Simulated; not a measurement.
# O10Ge4Ca2, PBE: a self-consistent calculation at fixed positions

Program: an electronic-structure code (development build), plane waves with its own PAW datasets. The cell is strained, with displaced atoms. It was generated, and needn't be a real material.

## Input

Lengths are in Å, energies in eV and positions fractional. Keys for the starting density, mixing and convergence are left out.

```yaml
crystal:
  lattice:
    - [5.434235, 0.013076, 0.00216]
    - [-1.587208, 5.32476, 0.010877]
    - [-1.439502, -2.283055, 6.379266]
  atoms:
    - { symbol: O, position: [0.086382, 0.677296, 0.394839] }
    - { symbol: Ge, position: [0.008621, 0.005223, 0.001878] }
    - { symbol: Ge, position: [0.683269, 0.322318, 0.757123] }
    - { symbol: O, position: [0.283933, 0.870089, 0.084415] }
    - { symbol: O, position: [0.240782, 0.347948, 0.07495] }
    - { symbol: Ca, position: [0.332387, 0.675791, 0.737976] }
    - { symbol: O, position: [0.676419, 0.080816, 0.904509] }
    - { symbol: Ge, position: [0.994321, 0.994425, 0.489458] }
    - { symbol: Ca, position: [0.660538, 0.317799, 0.258031] }
    - { symbol: O, position: [0.632808, 0.771961, 0.433092] }
    - { symbol: O, position: [0.378675, 0.223747, 0.563321] }
    - { symbol: O, position: [0.941384, 0.071131, 0.264] }
    - { symbol: O, position: [0.732742, 0.619797, 0.905466] }
    - { symbol: Ge, position: [0.301268, 0.672008, 0.233615] }
    - { symbol: O, position: [0.07219, 0.926845, 0.763116] }
    - { symbol: O, position: [0.914571, 0.306154, 0.622444] }
kpoints:
  mp_grid: { grid: [4, 4, 3], shift: [0.5, 0.5, 0.5] }
magnetization:
  spin_polarized: false
scf:
  occupations: { method: fermi_dirac }
  lower_state_search: "off"
hamiltonian:
  pseudopotentials: { kind: paw }
  xc: pbe
basis:
  ecutwfc: 420
```

## Result

- Free energy: -26494.7792 eV per cell, -1655.9237 eV per atom (its zero depends on the PAW datasets)
- Energy extrapolated to zero smearing: -26494.7792 eV per cell
- Valence electrons: 136
- k-points at the start of the run: 24
- Spin: not polarised

Electrons near each atom are the smooth valence density's integral over a sphere (radii in Å: O 0.95, Ge 1.40, Ca 1.40). The spheres may overlap, only waves up to 11 Å⁻¹ are summed, and the values aren't ionic charges.

| Atom | Electrons |
|---|---|
| O 1 | 5.79 |
| Ge 2 | 14.52 |
| Ge 3 | 15.36 |
| O 4 | 5.85 |
| O 5 | 5.83 |
| Ca 6 | 8.57 |
| O 7 | 5.73 |
| Ge 8 | 14.36 |
| Ca 9 | 8.47 |
| O 10 | 5.73 |
| O 11 | 5.78 |
| O 12 | 5.87 |
| O 13 | 5.89 |
| Ge 14 | 14.87 |
| O 15 | 5.82 |
| O 16 | 5.83 |

Long-wave Fourier components of the smooth valence density, as its integral over the cell times exp(-iG·r), in electrons:

| h k l | d, Å | Re | Im |
|---|---|---|---|
| 0 0 1 | 6.385 | 1.10 | 0.49 |
| 0 1 0 | 5.022 | 14.8 | 0.17 |
| 1 0 0 | 4.968 | 14.9 | -1.42 |
| 0 1 -1 | 4.804 | -9.89 | 0.91 |
| 1 0 -1 | 4.663 | 12.1 | -0.02 |
| 1 -1 0 | 4.399 | 3.50 | -0.77 |
| 1 -1 1 | 3.666 | 11.5 | -1.17 |
| 1 -1 -1 | 3.581 | -12.4 | 0.67 |
| 1 0 1 | 3.448 | -17.6 | -4.93 |
| 0 1 1 | 3.429 | 13.8 | -0.31 |
| 1 1 -1 | 3.274 | -1.97 | -1.28 |
| 0 1 -2 | 3.227 | 38.1 | -1.90 |
| 0 0 2 | 3.192 | -4.86 | 2.13 |
| 1 0 -2 | 3.154 | 39.1 | -2.79 |

This state isn't known to be the ground state.
